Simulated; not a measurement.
# Ba2H2Cd2, r2SCAN with spin-orbit coupling: a self-consistent calculation at fixed positions

Program: an electronic-structure code (development build), plane waves with its own PAW datasets. The cell is a known structure type with other elements put in, at an estimated volume. It was generated, and needn't be a real material.

## Input

Lengths are in Å, energies in eV and positions fractional. Keys for the starting density, mixing and convergence are left out.

```yaml
crystal:
  lattice:
    - [4.18478, 0.0, 0.0]
    - [0.0, 4.18478, 0.0]
    - [0.0, 0.0, 8.089999]
  atoms:
    - { symbol: Ba, position: [0.0, 0.5, 0.2] }
    - { symbol: Ba, position: [0.5, 0.0, 0.8] }
    - { symbol: H, position: [0.0, 0.0, 0.0] }
    - { symbol: H, position: [0.5, 0.5, 0.0] }
    - { symbol: Cd, position: [0.0, 0.5, 0.7] }
    - { symbol: Cd, position: [0.5, 0.0, 0.3] }
kpoints:
  mp_grid: { grid: [4, 4, 3], shift: [0.0, 0.0, 0.0] }
magnetization:
  noncollinear: true
  spin_orbit: true
scf:
  occupations: { method: fermi_dirac }
hamiltonian:
  pseudopotentials: { kind: paw_fr }
  xc: r2scan
basis:
  ecutwfc: 500
```

## Result

- Free energy: -28453.9445 eV per cell, -4742.3241 eV per atom (its zero depends on the PAW datasets)
- Energy extrapolated to zero smearing: -28453.9067 eV per cell
- Valence electrons: 62
- k-points at the start of the run: 12
- Spin: spinor wavefunctions, with every site's spin moment under 0.01 μB

Electrons near each atom are the smooth valence density's integral over a sphere (radii in Å: Ba 1.40, H 0.66, Cd 1.40). The spheres may overlap, only waves up to 11 Å⁻¹ are summed, and the values aren't ionic charges.

| Atom | Electrons |
|---|---|
| Ba 1 | 7.46 |
| Ba 2 | 7.46 |
| H 3 | 0.63 |
| H 4 | 0.63 |
| Cd 5 | 18.82 |
| Cd 6 | 18.82 |

Long-wave Fourier components of the smooth valence density, as its integral over the cell times exp(-iG·r), in electrons:

| h k l | d, Å | Re | Im |
|---|---|---|---|
| 0 0 1 | 8.090 | -4.40 | 0.00 |
| 0 0 2 | 4.045 | -32.1 | 0.00 |
| 0 1 1 | 3.717 | 0.00 | -20.0 |
| 0 1 -1 | 3.717 | 0.00 | 20.0 |
| 1 0 1 | 3.717 | 0.00 | 20.0 |
| 1 0 -1 | 3.717 | 0.00 | -20.0 |
| 1 1 0 | 2.959 | -31.7 | 0.00 |
| 1 -1 0 | 2.959 | -31.7 | 0.00 |
| 0 1 2 | 2.908 | 0.00 | 19.2 |
| 0 1 -2 | 2.908 | 0.00 | -19.2 |
| 1 0 2 | 2.908 | 0.00 | -19.2 |
| 1 0 -2 | 2.908 | 0.00 | 19.2 |
| 1 1 1 | 2.779 | 7.50 | 0.00 |
| 1 1 -1 | 2.779 | 7.50 | 0.00 |

This state isn't known to be the ground state.
